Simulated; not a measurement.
# Rh3B2Nd, r2SCAN: a self-consistent calculation at fixed positions

Program: an electronic-structure code (development build), plane waves with its own PAW datasets. The cell matches entry 1510784 of the Crystallography Open Database, at 1.001 times its volume per atom.

## Input

Lengths are in Å, energies in eV and positions fractional. Keys for the starting density, mixing and convergence are left out.

```yaml
crystal:
  lattice:
    - [5.445281, 0.0, 0.0]
    - [-2.72264, 4.715755, 0.0]
    - [0.0, 0.0, 3.119307]
  atoms:
    - { symbol: Rh, position: [0.5, 0.0, 0.5] }
    - { symbol: Rh, position: [0.5, 0.5, 0.5] }
    - { symbol: Rh, position: [0.0, 0.5, 0.5] }
    - { symbol: B, position: [0.3333, 0.6667, 0.0] }
    - { symbol: B, position: [0.6666, 0.3333, 0.0] }
    - { symbol: Nd, position: [0.0, 0.0, 0.0] }
kpoints:
  mp_grid: { grid: [4, 4, 6], shift: [0.0, 0.0, 0.0] }
magnetization:
  spin_polarized: false
scf:
  occupations: { method: fermi_dirac, width: 0.0365 }
  lower_state_search: standard
hamiltonian:
  pseudopotentials: { kind: paw }
  xc: r2scan
basis:
  ecutwfc: 500
```

## Result

- Free energy: -26905.8223 eV per cell, -4484.3037 eV per atom (its zero depends on the PAW datasets)
- Energy extrapolated to zero smearing: -26905.8015 eV per cell
- Valence electrons: 71
- k-points at the start of the run: 28
- Spin: not polarised

Electrons near each atom are the smooth valence density's integral over a sphere (radii in Å: Rh 1.40, B 1.15, Nd 1.40). The spheres may overlap, only waves up to 11 Å⁻¹ are summed, and the values aren't ionic charges.

| Atom | Electrons |
|---|---|
| Rh 1 | 16.65 |
| Rh 2 | 16.65 |
| Rh 3 | 16.65 |
| B 4 | 2.97 |
| B 5 | 2.97 |
| Nd 6 | 11.62 |

Long-wave Fourier components of the smooth valence density, as its integral over the cell times exp(-iG·r), in electrons:

| h k l | d, Å | Re | Im |
|---|---|---|---|
| 0 1 0 | 4.716 | -6.20 | 0.00 |
| 1 0 0 | 4.716 | -6.20 | 0.00 |
| 1 -1 0 | 4.716 | -6.20 | 0.00 |
| 0 0 1 | 3.119 | -23.4 | 0.00 |
| 1 -2 0 | 2.723 | -2.03 | 0.00 |
| 1 1 0 | 2.723 | -2.03 | 0.00 |
| 2 -1 0 | 2.723 | -2.03 | 0.00 |
| 0 1 1 | 2.602 | 13.6 | 0.00 |
| 0 1 -1 | 2.602 | 13.6 | 0.00 |
| 1 0 1 | 2.602 | 13.6 | 0.00 |
| 1 0 -1 | 2.602 | 13.6 | 0.00 |
| 1 -1 1 | 2.602 | 13.6 | 0.00 |
| 1 -1 -1 | 2.602 | 13.6 | 0.00 |
| 0 2 0 | 2.358 | 28.7 | 0.00 |

This state isn't known to be the ground state.
